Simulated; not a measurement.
# IrLa2In8Ag, PBE: a self-consistent calculation at fixed positions

Program: an electronic-structure code (development build), plane waves with its own PAW datasets. The cell is a crystal's, with a point defect. It was generated, and needn't be a real material.

## Input

Lengths are in Å, energies in eV and positions fractional. Keys for the starting density, mixing and convergence are left out.

```yaml
crystal:
  lattice:
    - [4.804477, -0.013383, 0.010028]
    - [-0.013383, 4.823081, 0.001483]
    - [0.026236, 0.00388, 12.587131]
  atoms:
    - { symbol: Ir, position: [0.004114, 0.003936, 0.495939] }
    - { symbol: La, position: [0.992818, 0.005068, 0.806013] }
    - { symbol: La, position: [0.999175, 0.98519, 0.194074] }
    - { symbol: In, position: [0.502262, 0.994529, 0.006849] }
    - { symbol: In, position: [0.991973, 0.510625, 0.991888] }
    - { symbol: In, position: [0.983748, 0.499686, 0.613371] }
    - { symbol: In, position: [0.513157, 0.00427, 0.617944] }
    - { symbol: In, position: [0.997285, 0.502328, 0.387677] }
    - { symbol: In, position: [0.507792, 0.997543, 0.378242] }
    - { symbol: In, position: [0.509348, 0.478919, 0.805239] }
    - { symbol: In, position: [0.51081, 0.49076, 0.19633] }
    - { symbol: Ag, position: [0.530795, 0.415822, 0.460484] }
kpoints:
  mp_grid: { grid: [4, 4, 2], shift: [0.0, 0.0, 0.0] }
magnetization:
  spin_polarized: false
scf:
  occupations: { method: fermi_dirac }
  lower_state_search: "off"
hamiltonian:
  pseudopotentials: { kind: paw }
  xc: pbe
basis:
  ecutwfc: 420
```

## Result

- Free energy: -76811.0701 eV per cell, -6400.9225 eV per atom (its zero depends on the PAW datasets)
- Energy extrapolated to zero smearing: -76810.9662 eV per cell
- Valence electrons: 162
- k-points at the start of the run: 20
- Spin: not polarised

Electrons near each atom are the smooth valence density's integral over a sphere (radii in Å: Ir 1.40, La 1.40, In 1.40, Ag 1.40). The spheres may overlap, only waves up to 11 Å⁻¹ are summed, and the values aren't ionic charges.

| Atom | Electrons |
|---|---|
| Ir 1 | 15.95 |
| La 2 | 8.23 |
| La 3 | 8.23 |
| In 4 | 11.41 |
| In 5 | 11.41 |
| In 6 | 11.52 |
| In 7 | 11.51 |
| In 8 | 11.71 |
| In 9 | 11.79 |
| In 10 | 11.43 |
| In 11 | 11.43 |
| Ag 12 | 18.46 |

Long-wave Fourier components of the smooth valence density, as its integral over the cell times exp(-iG·r), in electrons:

| h k l | d, Å | Re | Im |
|---|---|---|---|
| 0 0 1 | 12.587 | -31.1 | -5.07 |
| 0 0 2 | 6.293 | 26.9 | 9.30 |
| 0 1 0 | 4.823 | -6.21 | -8.87 |
| 1 0 0 | 4.804 | -8.17 | 7.59 |
| 0 1 1 | 4.505 | -1.81 | 10.4 |
| 0 1 -1 | 4.503 | -1.64 | 6.52 |
| 1 0 1 | 4.495 | -1.37 | 1.36 |
| 1 0 -1 | 4.482 | -0.93 | -7.81 |
| 0 0 3 | 4.196 | -10.0 | -10.5 |
| 0 1 2 | 3.829 | 8.88 | -11.9 |
| 0 1 -2 | 3.827 | 1.14 | 2.35 |
| 1 0 2 | 3.826 | 6.24 | -2.82 |
| 1 0 -2 | 3.811 | 7.05 | 6.52 |
| 1 -1 0 | 3.413 | -2.59 | -12.5 |

This state isn't known to be the ground state.
